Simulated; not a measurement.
# In4O8Cd2, a composed functional: a self-consistent calculation at fixed positions

Program: an electronic-structure code (development build), plane waves with its own PAW datasets. The cell matches entry 8104161 of the Crystallography Open Database, at 1.010 times its volume per atom.

## Input

Lengths are in Å, energies in eV and positions fractional. Keys for the starting density, mixing and convergence are left out.

```yaml
crystal:
  lattice:
    - [0.0, 4.59871, 4.59871]
    - [4.59871, 0.0, 4.59871]
    - [4.59871, 4.59871, 0.0]
  atoms:
    - { symbol: In, position: [0.625, 0.625, 0.625] }
    - { symbol: In, position: [0.125, 0.625, 0.625] }
    - { symbol: In, position: [0.625, 0.625, 0.125] }
    - { symbol: In, position: [0.625, 0.125, 0.625] }
    - { symbol: O, position: [0.865, 0.865, 0.865] }
    - { symbol: O, position: [0.845, 0.385, 0.385] }
    - { symbol: O, position: [0.865, 0.865, 0.405] }
    - { symbol: O, position: [0.385, 0.845, 0.385] }
    - { symbol: O, position: [0.405, 0.865, 0.865] }
    - { symbol: O, position: [0.385, 0.385, 0.385] }
    - { symbol: O, position: [0.865, 0.405, 0.865] }
    - { symbol: O, position: [0.385, 0.385, 0.845] }
    - { symbol: Cd, position: [0.0, 0.0, 0.0] }
    - { symbol: Cd, position: [0.25, 0.25, 0.25] }
kpoints:
  mp_grid: { grid: [4, 4, 4], shift: [0.0, 0.0, 0.0] }
magnetization:
  spin_polarized: false
scf:
  occupations: { method: fermi_dirac, width: 0.0275 }
  lower_state_search: "off"
hamiltonian:
  pseudopotentials: { kind: paw }
  xc: { exchange: r2scan, correlation: pbe }
basis:
  ecutwfc: 500
```

## Result

- Free energy: -43534.3281 eV per cell, -3109.5949 eV per atom (its zero depends on the PAW datasets)
- Energy extrapolated to zero smearing: -43534.3281 eV per cell
- Valence electrons: 140
- k-points at the start of the run: 8
- Spin: not polarised

Electrons near each atom are the smooth valence density's integral over a sphere (radii in Å: In 1.40, O 0.95, Cd 1.40). The spheres may overlap, only waves up to 11 Å⁻¹ are summed, and the values aren't ionic charges.

| Atom | Electrons |
|---|---|
| In 1 | 11.52 |
| In 2 | 11.52 |
| In 3 | 11.52 |
| In 4 | 11.52 |
| O 5 | 5.72 |
| O 6 | 5.72 |
| O 7 | 5.72 |
| O 8 | 5.72 |
| O 9 | 5.72 |
| O 10 | 5.72 |
| O 11 | 5.72 |
| O 12 | 5.72 |
| Cd 13 | 18.82 |
| Cd 14 | 18.82 |

Long-wave Fourier components of the smooth valence density, as its integral over the cell times exp(-iG·r), in electrons:

| h k l | d, Å | Re | Im |
|---|---|---|---|
| 0 0 1 | 5.310 | -0.55 | 0.55 |
| 0 1 0 | 5.310 | -0.55 | 0.55 |
| 1 0 0 | 5.310 | -0.55 | 0.55 |
| 1 1 1 | 5.310 | -0.55 | -0.55 |
| 0 1 -1 | 3.252 | 28.9 | 0.00 |
| 1 0 -1 | 3.252 | 28.9 | 0.00 |
| 1 1 2 | 3.252 | 28.9 | 0.00 |
| 1 -1 0 | 3.252 | 28.9 | 0.00 |
| 1 2 1 | 3.252 | 28.9 | 0.00 |
| 2 1 1 | 3.252 | 28.9 | 0.00 |
| 0 1 2 | 2.773 | 21.9 | 21.9 |
| 0 2 1 | 2.773 | 21.9 | 21.9 |
| 1 0 2 | 2.773 | 21.9 | 21.9 |
| 1 1 -1 | 2.773 | 21.9 | -21.9 |

This state isn't known to be the ground state.
